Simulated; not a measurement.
# N8, a composed functional: a self-consistent calculation at fixed positions

Program: an electronic-structure code (development build), plane waves with its own PAW datasets. The cell is strained, with displaced atoms. It was generated, and needn't be a real material.

## Input

Lengths are in Å, energies in eV and positions fractional. Keys for the starting density, mixing and convergence are left out.

```yaml
crystal:
  lattice:
    - [5.58837775, -0.00016111, 0.0136434]
    - [-0.00016111, 5.55485156, -0.00559039]
    - [0.0136434, -0.00559039, 5.59469805]
  atoms:
    - { symbol: "N", position: [0.05412631, 0.05822191, 0.04817887] }
    - { symbol: "N", position: [0.44430714, 0.93404128, 0.55581295] }
    - { symbol: "N", position: [0.5614247, 0.43759485, 0.9447656] }
    - { symbol: "N", position: [0.95489372, 0.54889929, 0.45395666] }
    - { symbol: "N", position: [0.95297283, 0.94295316, 0.94876053] }
    - { symbol: "N", position: [0.55452156, 0.05433531, 0.4449219] }
    - { symbol: "N", position: [0.44197932, 0.5534902, 0.05379052] }
    - { symbol: "N", position: [0.05588007, 0.45545108, 0.55461928] }
kpoints:
  mp_grid: { grid: [2, 2, 2], shift: [0, 0, 0] }
magnetization:
  spin_polarized: false
scf:
  occupations: { method: methfessel_paxton, width: 0.0775 }
hamiltonian:
  pseudopotentials: { kind: paw }
  xc: { preset: r2scan0, exx: 0.19 }
basis:
  ecutwfc: 500
```

## Result

The hybrid ran on the mesh above. Its free energy and density were then corrected to a 3×3×3 mesh, by adding the change that an r2SCAN run showed between the two meshes.

- Free energy: -3074.4507 eV per cell, -384.3063 eV per atom (its zero depends on the PAW datasets)
- Valence electrons: 40
- k-points at the start of the run: 8
- Spin: not polarised

Electrons near each atom are the smooth valence density's integral over a sphere (radii in Å: N 1.02). The spheres may overlap, only waves up to 11 Å⁻¹ are summed, and the values aren't ionic charges.

| Atom | Electrons |
|---|---|
| N 1 | 5.86 |
| N 2 | 5.53 |
| N 3 | 5.50 |
| N 4 | 6.14 |
| N 5 | 5.86 |
| N 6 | 5.53 |
| N 7 | 5.50 |
| N 8 | 6.14 |

Long-wave Fourier components of the smooth valence density, as its integral over the cell times exp(-iG·r), in electrons:

| h k l | d, Å | Re | Im |
|---|---|---|---|
| 0 0 1 | 5.595 | 0.02 | 0.36 |
| 1 0 0 | 5.588 | 0.31 | -0.41 |
| 0 1 0 | 5.555 | -0.28 | 0.15 |
| 1 0 1 | 3.963 | 0.04 | 0.35 |
| 0 1 -1 | 3.946 | 0.65 | -0.42 |
| 1 0 -1 | 3.944 | 0.08 | -0.07 |
| 1 -1 0 | 3.940 | -0.63 | 0.02 |
| 1 1 0 | 3.940 | 0.15 | 0.12 |
| 0 1 1 | 3.938 | 0.26 | -0.73 |
| 1 -1 1 | 3.229 | 23.3 | -0.68 |
| 1 1 1 | 3.224 | 22.9 | -0.16 |
| 1 1 -1 | 3.218 | 22.6 | -0.15 |
| 1 -1 -1 | 3.214 | 22.6 | -0.47 |
| 0 0 2 | 2.797 | 19.1 | -0.15 |

This state isn't known to be the ground state.
